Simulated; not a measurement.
# Si2Cu4Mg2Se7, PBE: a self-consistent calculation at fixed positions

Program: an electronic-structure code (development build), plane waves with its own PAW datasets. The cell is a crystal's, with a point defect. It was generated, and needn't be a real material.

## Input

Lengths are in Å, energies in eV and positions fractional. Keys for the starting density, mixing and convergence are left out.

```yaml
crystal:
  lattice:
    - [7.795631, 0.046335, -0.035517]
    - [0.0396, 6.838244, 0.082766]
    - [-0.02906, 0.079234, 6.339737]
  atoms:
    - { symbol: Si, position: [0.001778, 0.324127, 0.002975] }
    - { symbol: Si, position: [0.503884, 0.679733, 0.501153] }
    - { symbol: Cu, position: [0.259614, 0.182085, 0.491812], spin: 1.0 }
    - { symbol: Cu, position: [0.241255, 0.820768, 0.991647], spin: 1.0 }
    - { symbol: Cu, position: [0.745329, 0.178976, 0.496177], spin: 1.0 }
    - { symbol: Cu, position: [0.749588, 0.821848, 0.002036], spin: 1.0 }
    - { symbol: Mg, position: [0.003228, 0.659563, 0.501501] }
    - { symbol: Mg, position: [0.50441, 0.349251, 0.995114] }
    - { symbol: Se, position: [0.2354, 0.157356, 0.118035] }
    - { symbol: Se, position: [0.266815, 0.84143, 0.62843] }
    - { symbol: Se, position: [0.761607, 0.160976, 0.115892] }
    - { symbol: Se, position: [0.002779, 0.302496, 0.651968] }
    - { symbol: Se, position: [0.500347, 0.699208, 0.152398] }
    - { symbol: Se, position: [0.001701, 0.643084, 0.117004] }
    - { symbol: Se, position: [0.498577, 0.35703, 0.610836] }
kpoints:
  mp_grid: { grid: [3, 3, 3], shift: [0.5, 0.0, 0.0] }
magnetization:
  spin_polarized: true
scf:
  occupations: { method: fermi_dirac }
hamiltonian:
  pseudopotentials: { kind: paw }
  xc: pbe
total_charge: 2
basis:
  ecutwfc: 420
```

## Result

- Free energy: -69923.4138 eV per cell, -4661.5609 eV per atom (its zero depends on the PAW datasets)
- Energy extrapolated to zero smearing: -69923.3016 eV per cell
- Valence electrons: 214
- k-points at the start of the run: 14
- Spin: collinear, with every site's spin moment under 0.01 μB

Electrons near each atom are the smooth valence density's integral over a sphere (radii in Å: Si 1.40, Cu 1.40, Mg 1.40, Se 1.40). The spheres may overlap, only waves up to 11 Å⁻¹ are summed, and the values aren't ionic charges.

| Atom | Electrons |
|---|---|
| Si 1 | 3.63 |
| Si 2 | 3.38 |
| Cu 3 | 18.56 |
| Cu 4 | 18.63 |
| Cu 5 | 18.36 |
| Cu 6 | 18.38 |
| Mg 7 | 8.87 |
| Mg 8 | 9.05 |
| Se 9 | 15.17 |
| Se 10 | 15.17 |
| Se 11 | 15.15 |
| Se 12 | 15.19 |
| Se 13 | 15.23 |
| Se 14 | 15.19 |
| Se 15 | 15.19 |

Long-wave Fourier components of the smooth valence density, as its integral over the cell times exp(-iG·r), in electrons:

| h k l | d, Å | Re | Im |
|---|---|---|---|
| 1 0 0 | 7.795 | 0.14 | -15.3 |
| 0 1 0 | 6.836 | 14.0 | -12.3 |
| 0 0 1 | 6.338 | 11.2 | -9.79 |
| 1 1 0 | 5.170 | 12.1 | -3.12 |
| 1 -1 0 | 5.110 | -11.3 | -11.2 |
| 1 0 -1 | 4.940 | -12.6 | 8.35 |
| 1 0 1 | 4.895 | 8.44 | 11.7 |
| 0 1 1 | 4.706 | 15.7 | 44.3 |
| 0 1 -1 | 4.592 | -3.68 | 53.6 |
| 1 1 1 | 4.031 | 0.18 | 14.2 |
| 1 -1 -1 | 4.027 | 3.76 | 11.9 |
| 1 1 -1 | 3.982 | -8.96 | -8.56 |
| 1 -1 1 | 3.931 | 14.3 | -0.48 |
| 2 0 0 | 3.897 | -31.8 | -0.22 |

This state isn't known to be the ground state.
